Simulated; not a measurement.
# SbRb2Cl6, r2SCAN: a self-consistent calculation at fixed positions

Program: an electronic-structure code (development build), plane waves with its own PAW datasets. The cell is a known structure type with other elements put in, at an estimated volume. It was generated, and needn't be a real material.

## Input

Lengths are in Å, energies in eV and positions fractional. Keys for the starting density, mixing and convergence are left out.

```yaml
crystal:
  lattice:
    - [0.0, 5.163694, 5.163694]
    - [5.163694, 0.0, 5.163694]
    - [5.163694, 5.163694, 0.0]
  atoms:
    - { symbol: Sb, position: [0.0, 0.0, 0.0] }
    - { symbol: Rb, position: [0.25, 0.25, 0.25] }
    - { symbol: Rb, position: [0.75, 0.75, 0.75] }
    - { symbol: Cl, position: [0.76, 0.24, 0.24] }
    - { symbol: Cl, position: [0.24, 0.76, 0.24] }
    - { symbol: Cl, position: [0.24, 0.76, 0.76] }
    - { symbol: Cl, position: [0.76, 0.24, 0.76] }
    - { symbol: Cl, position: [0.24, 0.24, 0.76] }
    - { symbol: Cl, position: [0.76, 0.76, 0.24] }
kpoints:
  mp_grid: { grid: [3, 3, 3], shift: [0.0, 0.0, 0.0] }
magnetization:
  spin_polarized: false
scf:
  occupations: { method: fermi_dirac }
  lower_state_search: "off"
hamiltonian:
  pseudopotentials: { kind: paw }
  xc: r2scan
basis:
  ecutwfc: 500
```

## Result

- Free energy: -19570.3835 eV per cell, -2174.4871 eV per atom (its zero depends on the PAW datasets)
- Energy extrapolated to zero smearing: -19570.3349 eV per cell
- Valence electrons: 75
- k-points at the start of the run: 4
- Spin: not polarised

Electrons near each atom are the smooth valence density's integral over a sphere (radii in Å: Sb 1.40, Rb 1.40, Cl 1.28). The spheres may overlap, only waves up to 11 Å⁻¹ are summed, and the values aren't ionic charges.

| Atom | Electrons |
|---|---|
| Sb 1 | 13.03 |
| Rb 2 | 7.43 |
| Rb 3 | 7.43 |
| Cl 4 | 6.22 |
| Cl 5 | 6.22 |
| Cl 6 | 6.22 |
| Cl 7 | 6.22 |
| Cl 8 | 6.22 |
| Cl 9 | 6.22 |

Long-wave Fourier components of the smooth valence density, as the integral over the cell of the density times exp(-iG·r), in electrons:

| h k l | d, Å | Re | Im |
|---|---|---|---|
| 0 0 1 | 5.963 | 14.8 | 0.00 |
| 0 1 0 | 5.963 | 14.8 | 0.00 |
| 1 0 0 | 5.963 | 14.8 | 0.00 |
| 1 1 1 | 5.963 | 14.8 | 0.00 |
| 0 1 1 | 5.164 | 10.1 | 0.00 |
| 1 0 1 | 5.164 | 10.1 | 0.00 |
| 1 1 0 | 5.164 | 10.1 | 0.00 |
| 0 1 -1 | 3.651 | 11.5 | 0.00 |
| 1 0 -1 | 3.651 | 11.5 | 0.00 |
| 1 1 2 | 3.651 | 11.5 | 0.00 |
| 1 2 1 | 3.651 | 11.5 | 0.00 |
| 1 -1 0 | 3.651 | 11.5 | 0.00 |
| 2 1 1 | 3.651 | 11.5 | 0.00 |
| 0 1 2 | 3.114 | 8.50 | 0.00 |

This state isn't known to be the ground state.
